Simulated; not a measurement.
# Nd4O4H4Mn4, r2SCAN: a self-consistent calculation at fixed positions

Program: an electronic-structure code (development build), plane waves with its own PAW datasets. The cell is a known structure type with other elements put in, then strained and with its atoms displaced. It was generated, and needn't be a real material.

## Input

Lengths are in Å, energies in eV and positions fractional. Keys for the starting density, mixing and convergence are left out.

```yaml
crystal:
  lattice:
    - [5.711497, -0.099943, -0.009467]
    - [-0.120021, 6.698574, -0.041082]
    - [-2.659844, 0.012148, 5.558177]
  atoms:
    - { symbol: Nd, position: [0.250036, 0.112035, 0.969864] }
    - { symbol: Nd, position: [0.254692, 0.621891, 0.038829] }
    - { symbol: Nd, position: [0.738903, 0.879046, 0.032855] }
    - { symbol: Nd, position: [0.750198, 0.38184, 0.960883] }
    - { symbol: O, position: [0.144406, 0.35125, 0.124928] }
    - { symbol: O, position: [0.346912, 0.852344, 0.874286] }
    - { symbol: O, position: [0.844553, 0.641498, 0.8819] }
    - { symbol: O, position: [0.652294, 0.148521, 0.114875] }
    - { symbol: H, position: [0.209619, 0.34575, 0.286904] }
    - { symbol: H, position: [0.286807, 0.853034, 0.715636] }
    - { symbol: H, position: [0.780945, 0.65125, 0.702535] }
    - { symbol: H, position: [0.72882, 0.152752, 0.284632] }
    - { symbol: Mn, position: [0.309641, 0.401795, 0.678239] }
    - { symbol: Mn, position: [0.180095, 0.914204, 0.316259] }
    - { symbol: Mn, position: [0.683896, 0.596026, 0.316019] }
    - { symbol: Mn, position: [0.825261, 0.095998, 0.693641] }
kpoints:
  mp_grid: { grid: [4, 3, 3], shift: [0.5, 0.0, 0.0] }
magnetization:
  spin_polarized: false
scf:
  occupations: { method: fermi_dirac }
  lower_state_search: standard
hamiltonian:
  pseudopotentials: { kind: paw }
  xc: r2scan
basis:
  ecutwfc: 500
```

## Result

- Free energy: -47308.1364 eV per cell, -2956.7585 eV per atom (its zero depends on the PAW datasets)
- Energy extrapolated to zero smearing: -47307.6823 eV per cell
- Valence electrons: 144
- k-points at the start of the run: 18
- Spin: not polarised

Electrons near each atom are the smooth valence density's integral over a sphere (radii in Å: Nd 1.40, O 0.95, H 0.66, Mn 1.40). The spheres may overlap, only waves up to 11 Å⁻¹ are summed, and the values aren't ionic charges.

| Atom | Electrons |
|---|---|
| Nd 1 | 12.51 |
| Nd 2 | 12.46 |
| Nd 3 | 12.53 |
| Nd 4 | 12.65 |
| O 5 | 6.20 |
| O 6 | 6.28 |
| O 7 | 6.15 |
| O 8 | 6.20 |
| H 9 | 1.24 |
| H 10 | 1.30 |
| H 11 | 0.96 |
| H 12 | 1.11 |
| Mn 13 | 14.46 |
| Mn 14 | 14.50 |
| Mn 15 | 14.57 |
| Mn 16 | 14.61 |

Long-wave Fourier components of the smooth valence density, as its integral over the cell times exp(-iG·r), in electrons:

| h k l | d, Å | Re | Im |
|---|---|---|---|
| 0 1 0 | 6.695 | 0.80 | -0.41 |
| 0 0 1 | 5.553 | 36.6 | 0.03 |
| 1 0 0 | 5.145 | 0.64 | -0.17 |
| 1 0 -1 | 5.008 | -0.30 | 0.89 |
| 0 1 -1 | 4.301 | -16.7 | 0.28 |
| 0 1 1 | 4.249 | 18.7 | 0.58 |
| 1 -1 0 | 4.155 | 9.92 | 0.41 |
| 1 -1 -1 | 4.059 | 6.65 | 1.36 |
| 1 1 0 | 4.008 | 8.55 | -2.99 |
| 1 1 -1 | 3.963 | 8.88 | -1.52 |
| 0 2 0 | 3.348 | 13.5 | -0.49 |
| 1 0 1 | 3.154 | -1.17 | 1.86 |
| 1 0 -2 | 3.060 | 0.52 | -0.48 |
| 1 -1 1 | 2.887 | -28.5 | -0.52 |

This state isn't known to be the ground state.
